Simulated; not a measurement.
# Pd4Pr2, a composed functional: a self-consistent calculation at fixed positions

Program: an electronic-structure code (development build), plane waves with its own PAW datasets. The cell is strained, with displaced atoms. It was generated, and needn't be a real material.

## Input

Lengths are in Å, energies in eV and positions fractional. Keys for the starting density, mixing and convergence are left out.

```yaml
crystal:
  lattice:
    - [-2.106416, 6.057317, 4.790872]
    - [4.028042, -0.028406, -0.041667]
    - [2.049604, 2.114551, -4.934466]
  atoms:
    - { symbol: Pd, position: [0.348036, 0.197222, 0.832506] }
    - { symbol: Pd, position: [0.883648, 0.226084, 0.356762] }
    - { symbol: Pd, position: [0.107971, 0.752087, 0.625992] }
    - { symbol: Pd, position: [0.637554, 0.758756, 0.117899] }
    - { symbol: Pr, position: [0.971451, 0.943624, 0.018063] }
    - { symbol: Pr, position: [0.470128, 0.965671, 0.492364] }
kpoints:
  mp_grid: { grid: [3, 5, 4], shift: [0.5, 0.5, 0.0] }
magnetization:
  spin_polarized: false
scf:
  occupations: { method: fermi_dirac, width: 0.0136 }
hamiltonian:
  pseudopotentials: { kind: paw }
  xc: { exchange: r2scan, correlation: pbe }
basis:
  ecutwfc: 500
```

## Result

- Free energy: -41834.5656 eV per cell, -6972.4276 eV per atom (its zero depends on the PAW datasets)
- Energy extrapolated to zero smearing: -41834.5616 eV per cell
- Valence electrons: 98
- k-points at the start of the run: 31
- Spin: not polarised

Electrons near each atom are the smooth valence density's integral over a sphere (radii in Å: Pd 1.40, Pr 1.40). The spheres may overlap, only waves up to 11 Å⁻¹ are summed, and the values aren't ionic charges.

| Atom | Electrons |
|---|---|
| Pd 1 | 17.21 |
| Pd 2 | 17.25 |
| Pd 3 | 17.27 |
| Pd 4 | 17.19 |
| Pr 5 | 10.37 |
| Pr 6 | 10.29 |

Long-wave Fourier components of the smooth valence density, as its integral over the cell times exp(-iG·r), in electrons:

| h k l | d, Å | Re | Im |
|---|---|---|---|
| 1 0 0 | 7.440 | 4.98 | -0.34 |
| 0 0 1 | 5.176 | -1.42 | 0.39 |
| 1 0 -1 | 4.875 | -43.0 | 8.14 |
| 1 0 1 | 3.815 | 20.2 | 3.41 |
| 1 -1 -1 | 3.750 | 3.72 | 0.82 |
| 2 0 0 | 3.720 | 11.1 | 4.77 |
| 0 1 0 | 3.695 | 20.9 | 4.86 |
| 1 -1 0 | 3.569 | 1.75 | -1.99 |
| 0 1 1 | 3.554 | 1.48 | 4.02 |
| 2 0 -1 | 3.472 | -6.66 | -0.09 |
| 2 -1 -1 | 3.175 | -4.65 | 2.57 |
| 1 1 0 | 3.099 | -4.48 | -1.59 |
| 2 -1 0 | 2.889 | -33.7 | 2.34 |
| 1 1 1 | 2.847 | -31.6 | -5.57 |

This state isn't known to be the ground state.
